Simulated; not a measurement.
# CoC2N2S2, a composed functional: a self-consistent calculation at fixed positions

Program: an electronic-structure code (development build), plane waves with its own PAW datasets. The cell matches entry 4330304 of the Crystallography Open Database, at 1.039 times its volume per atom.

## Input

Lengths are in Å, energies in eV and positions fractional. Keys for the starting density, mixing and convergence are left out.

```yaml
crystal:
  lattice:
    - [5.36551733, 1.88627362, 0.0]
    - [5.36551733, -1.88627362, 0.0]
    - [1.70678332, 0.0, -6.00683335]
  atoms:
    - { symbol: Co, position: [0.0, 0.0, 0.0] }
    - { symbol: C, position: [0.76443, 0.76443, 0.78138] }
    - { symbol: C, position: [0.23557, 0.23557, 0.21862] }
    - { symbol: "N", position: [0.86195, 0.86195, 0.82706] }
    - { symbol: "N", position: [0.13805, 0.13805, 0.17294] }
    - { symbol: S, position: [0.61852, 0.61852, 0.73194] }
    - { symbol: S, position: [0.38148, 0.38148, 0.26806] }
kpoints:
  mp_grid: { grid: [5, 5, 3], shift: [0.0, 0.0, 0.5] }
magnetization:
  spin_polarized: false
scf:
  occupations: { method: fermi_dirac }
hamiltonian:
  pseudopotentials: { kind: paw }
  xc:
    exchange: { pbe: { weight: 1.0, kappa: 0.472, mu: 0.1228 } }
    correlation: pbesol
basis:
  ecutwfc: 420
```

## Result

- Free energy: -8101.5615 eV per cell, -1157.3659 eV per atom (its zero depends on the PAW datasets)
- Energy extrapolated to zero smearing: -8101.4730 eV per cell
- Valence electrons: 47
- k-points at the start of the run: 24
- Spin: not polarised

Electrons near each atom are the smooth valence density's integral over a sphere (radii in Å: Co 1.39, C 1.06, N 1.02, S 1.32). The spheres may overlap, only waves up to 11 Å⁻¹ are summed, and the values aren't ionic charges.

| Atom | Electrons |
|---|---|
| Co 1 | 16.38 |
| C 2 | 4.84 |
| C 3 | 4.84 |
| N 4 | 5.31 |
| N 5 | 5.31 |
| S 6 | 5.51 |
| S 7 | 5.51 |

Long-wave Fourier components of the smooth valence density, as its integral over the cell times exp(-iG·r), in electrons:

| h k l | d, Å | Re | Im |
|---|---|---|---|
| 0 0 1 | 6.007 | 20.0 | 0.00 |
| 1 1 0 | 5.161 | 8.08 | 0.00 |
| 1 1 1 | 4.582 | 12.5 | 0.00 |
| 1 0 0 | 3.543 | 14.1 | 0.00 |
| 0 1 0 | 3.543 | 14.1 | 0.00 |
| 1 1 -1 | 3.473 | 12.9 | 0.00 |
| 1 0 1 | 3.186 | 2.45 | 0.00 |
| 0 1 1 | 3.186 | 2.45 | 0.00 |
| 0 0 2 | 3.003 | -0.17 | 0.00 |
| 1 1 2 | 2.973 | 9.89 | 0.00 |
| 0 1 -1 | 2.934 | 26.7 | 0.00 |
| 1 0 -1 | 2.934 | 26.7 | 0.00 |
| 2 2 1 | 2.648 | 14.0 | 0.00 |
| 2 2 0 | 2.581 | 5.51 | 0.00 |

This state isn't known to be the ground state.
